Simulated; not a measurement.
# SmFeO2, LDA with spin-orbit coupling: a self-consistent calculation at fixed positions

Program: an electronic-structure code (development build), plane waves with its own PAW datasets. The cell is a known structure type with other elements put in, at an estimated volume. It was generated, and needn't be a real material.

## Input

Lengths are in Å, energies in eV and positions fractional. Keys for the starting density, mixing and convergence are left out.

```yaml
crystal:
  lattice:
    - [4.025813, 0.0, 0.0]
    - [0.0, 4.025813, 0.0]
    - [0.0, 0.0, 3.470736]
  atoms:
    - { symbol: Sm, position: [0.5, 0.5, 0.5], spin: 0.0 }
    - { symbol: Fe, position: [0.0, 0.0, 0.0], spin: 1.0, spin_axis: [1.0, 0.0, 0.0] }
    - { symbol: O, position: [0.5, 0.0, 0.0] }
    - { symbol: O, position: [0.0, 0.5, 0.0] }
kpoints:
  mp_grid: { grid: [5, 5, 5], shift: [0.5, 0.5, 0.5] }
magnetization:
  noncollinear: true
  spin_orbit: true
scf:
  occupations: { method: methfessel_paxton, width: 0.0283 }
hamiltonian:
  pseudopotentials: { kind: paw_fr }
  xc: lda
basis:
  ecutwfc: 420
```

## Result

- Free energy: -13590.3824 eV per cell, -3397.5956 eV per atom (its zero depends on the PAW datasets)
- Valence electrons: 44
- Spin: spinor wavefunctions
- Total spin moment of the cell: about (-2.7, 0.0, 0.0) μB

Electrons near each atom are the smooth valence density's integral over a sphere (radii in Å: Sm 1.40, Fe 1.40, O 0.95). The spheres may overlap, only waves up to 11 Å⁻¹ are summed, and the values aren't ionic charges. The spin moments are the program's own, under a smooth weight round each atom that overlaps its neighbours', so an atom can show some of a neighbour's spin and they needn't add up to the total.

| Atom | Electrons | Spin moment (x, y, z), μB |
|---|---|---|
| Sm 1 | 13.68 | -5.19, 0.00, 0.00 |
| Fe 2 | 15.80 | 2.62, 0.00, 0.00 |
| O 3 | 5.61 | 0.27, 0.00, 0.00 |
| O 4 | 5.61 | 0.27, 0.00, 0.00 |

Long-wave Fourier components of the smooth valence density, as its integral over the cell times exp(-iG·r), in electrons:

| h k l | d, Å | Re | Im |
|---|---|---|---|
| 0 1 0 | 4.026 | 2.02 | 0.00 |
| 1 0 0 | 4.026 | 2.02 | 0.00 |
| 0 0 1 | 3.471 | 11.9 | 0.00 |
| 1 1 0 | 2.847 | 10.7 | 0.00 |
| 1 -1 0 | 2.847 | 10.7 | 0.00 |
| 0 1 1 | 2.629 | 18.1 | 0.00 |
| 0 1 -1 | 2.629 | 18.1 | 0.00 |
| 1 0 1 | 2.629 | 18.0 | 0.00 |
| 1 0 -1 | 2.629 | 18.0 | 0.00 |
| 1 1 1 | 2.201 | -3.66 | 0.00 |
| 1 1 -1 | 2.201 | -3.66 | 0.00 |
| 1 -1 1 | 2.201 | -3.66 | 0.00 |
| 1 -1 -1 | 2.201 | -3.66 | 0.00 |
| 0 2 0 | 2.013 | 19.8 | 0.00 |

This state isn't known to be the ground state. An open f shell has many self-consistent states, and a run often ends in a higher one.
